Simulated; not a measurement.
# Sr2I4, revPBE: a self-consistent calculation at fixed positions

Program: an electronic-structure code (development build), plane waves with its own PAW datasets. The cell is a known structure type with other elements put in, then strained and with its atoms displaced. It was generated, and needn't be a real material.

## Input

Lengths are in Å, energies in eV and positions fractional. Keys for the starting density, mixing and convergence are left out.

```yaml
crystal:
  lattice:
    - [-3.136142, 4.810363, 4.809507]
    - [6.094046, 0.05332, -0.162076]
    - [3.223112, 4.94258, -4.888152]
  atoms:
    - { symbol: Sr, position: [0.297951, 0.085547, 0.195798] }
    - { symbol: Sr, position: [0.703387, 0.941779, 0.781807] }
    - { symbol: I, position: [0.265542, 0.373405, 0.578153] }
    - { symbol: I, position: [0.856946, 0.251779, 0.256952] }
    - { symbol: I, position: [0.672831, 0.549082, 0.467916] }
    - { symbol: I, position: [0.108196, 0.698365, 0.742782] }
kpoints:
  mp_grid: { grid: [3, 4, 3], shift: [0.0, 0.5, 0.0] }
magnetization:
  spin_polarized: false
scf:
  occupations: { method: fermi_dirac }
  lower_state_search: "off"
hamiltonian:
  pseudopotentials: { kind: paw }
  xc: revpbe
basis:
  ecutwfc: 420
```

## Result

- Free energy: -37179.5742 eV per cell, -6196.5957 eV per atom (its zero depends on the PAW datasets)
- Energy extrapolated to zero smearing: -37179.5324 eV per cell
- Valence electrons: 88
- k-points at the start of the run: 18
- Spin: not polarised

Electrons near each atom are the smooth valence density's integral over a sphere (radii in Å: Sr 1.40, I 1.40). The spheres may overlap, only waves up to 11 Å⁻¹ are summed, and the values aren't ionic charges.

| Atom | Electrons |
|---|---|
| Sr 1 | 7.84 |
| Sr 2 | 7.86 |
| I 3 | 15.12 |
| I 4 | 15.07 |
| I 5 | 15.13 |
| I 6 | 15.08 |

Long-wave Fourier components of the smooth valence density, as its integral over the cell times exp(-iG·r), in electrons:

| h k l | d, Å | Re | Im |
|---|---|---|---|
| 0 0 1 | 6.867 | -25.7 | 4.51 |
| 1 0 0 | 6.761 | 8.21 | 0.72 |
| 1 -1 -1 | 5.260 | -14.6 | -0.38 |
| 0 1 1 | 5.203 | -2.39 | -1.52 |
| 1 -1 0 | 5.124 | -0.02 | 0.23 |
| 0 1 0 | 5.007 | -15.3 | -7.55 |
| 1 0 1 | 4.875 | 21.5 | 1.96 |
| 1 0 -1 | 4.762 | -10.3 | -3.58 |
| 0 1 2 | 3.618 | -28.4 | 1.38 |
| 1 -1 -2 | 3.613 | 27.6 | -0.45 |
| 2 -1 -1 | 3.555 | -15.0 | -4.37 |
| 2 -1 0 | 3.535 | -23.5 | -0.85 |
| 1 1 1 | 3.503 | -29.9 | -5.40 |
| 1 -1 1 | 3.483 | -16.5 | 1.99 |

This state isn't known to be the ground state.
